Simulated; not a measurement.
# Os4MgIn, HSE06: a self-consistent calculation at fixed positions

Program: an electronic-structure code (development build), plane waves with its own PAW datasets. The cell is a known structure type with other elements put in, then strained and with its atoms displaced. It was generated, and needn't be a real material.

## Input

Lengths are in Å, energies in eV and positions fractional. Keys for the starting density, mixing and convergence are left out.

```yaml
crystal:
  lattice:
    - [0.133346, 3.537212, 3.556068]
    - [3.4657, 0.129238, 3.560177]
    - [3.511326, 3.586946, 0.083612]
  atoms:
    - { symbol: Os, position: [0.628045, 0.652116, 0.638945], spin: 2.0 }
    - { symbol: Os, position: [0.106732, 0.650737, 0.632118], spin: -2.0 }
    - { symbol: Os, position: [0.572404, 0.655135, 0.140884], spin: 2.0 }
    - { symbol: Os, position: [0.567974, 0.169325, 0.664152], spin: -2.0 }
    - { symbol: Mg, position: [0.041915, 0.95683, 0.00191] }
    - { symbol: In, position: [0.245711, 0.212031, 0.265685] }
kpoints:
  mp_grid: { grid: [5, 5, 5], shift: [0, 0, 0] }
magnetization:
  spin_polarized: true
scf:
  occupations: { method: fermi_dirac, width: 0.087 }
hamiltonian:
  pseudopotentials: { kind: paw }
  xc: hse06
basis:
  ecutwfc: 420
```

## Result

- Free energy: -53062.8084 eV per cell, -8843.8014 eV per atom (its zero depends on the PAW datasets)
- Energy extrapolated to zero smearing: -53062.7633 eV per cell
- Valence electrons: 87
- k-points at the start of the run: 63
- Spin: collinear
- Total spin moment of the cell: about 0.5 μB

Electrons near each atom are the smooth valence density's integral over a sphere (radii in Å: Os 1.40, Mg 1.40, In 1.40). The spheres may overlap, only waves up to 11 Å⁻¹ are summed, and the values aren't ionic charges. The spin moments are the program's own, from other spheres that don't overlap.

| Atom | Electrons | Spin moment, μB |
|---|---|---|
| Os 1 | 15.68 | 0.10 |
| Os 2 | 15.94 | 0.04 |
| Os 3 | 15.86 | 0.10 |
| Os 4 | 15.87 | 0.12 |
| Mg 5 | 9.53 | 0.00 |
| In 6 | 11.90 | 0.00 |

Long-wave Fourier components of the smooth valence density, as its integral over the cell times exp(-iG·r), in electrons:

| h k l | d, Å | Re | Im |
|---|---|---|---|
| 1 1 1 | 4.149 | -9.72 | -7.91 |
| 0 0 1 | 4.020 | -6.67 | 8.94 |
| 0 1 0 | 3.949 | -4.19 | 11.3 |
| 1 0 0 | 3.940 | -11.7 | -0.48 |
| 1 1 0 | 3.515 | -1.48 | -2.01 |
| 1 0 1 | 3.493 | -4.27 | -1.70 |
| 0 1 1 | 3.418 | 2.36 | -0.48 |
| 1 1 2 | 2.508 | 12.5 | -0.48 |
| 2 1 1 | 2.505 | 12.1 | 5.62 |
| 1 2 1 | 2.481 | 13.1 | 7.69 |
| 0 1 -1 | 2.451 | 11.9 | 3.37 |
| 1 0 -1 | 2.421 | 11.6 | -0.43 |
| 1 -1 0 | 2.383 | 11.7 | -6.07 |
| 2 1 2 | 2.152 | 13.7 | -15.0 |

This state isn't known to be the ground state.
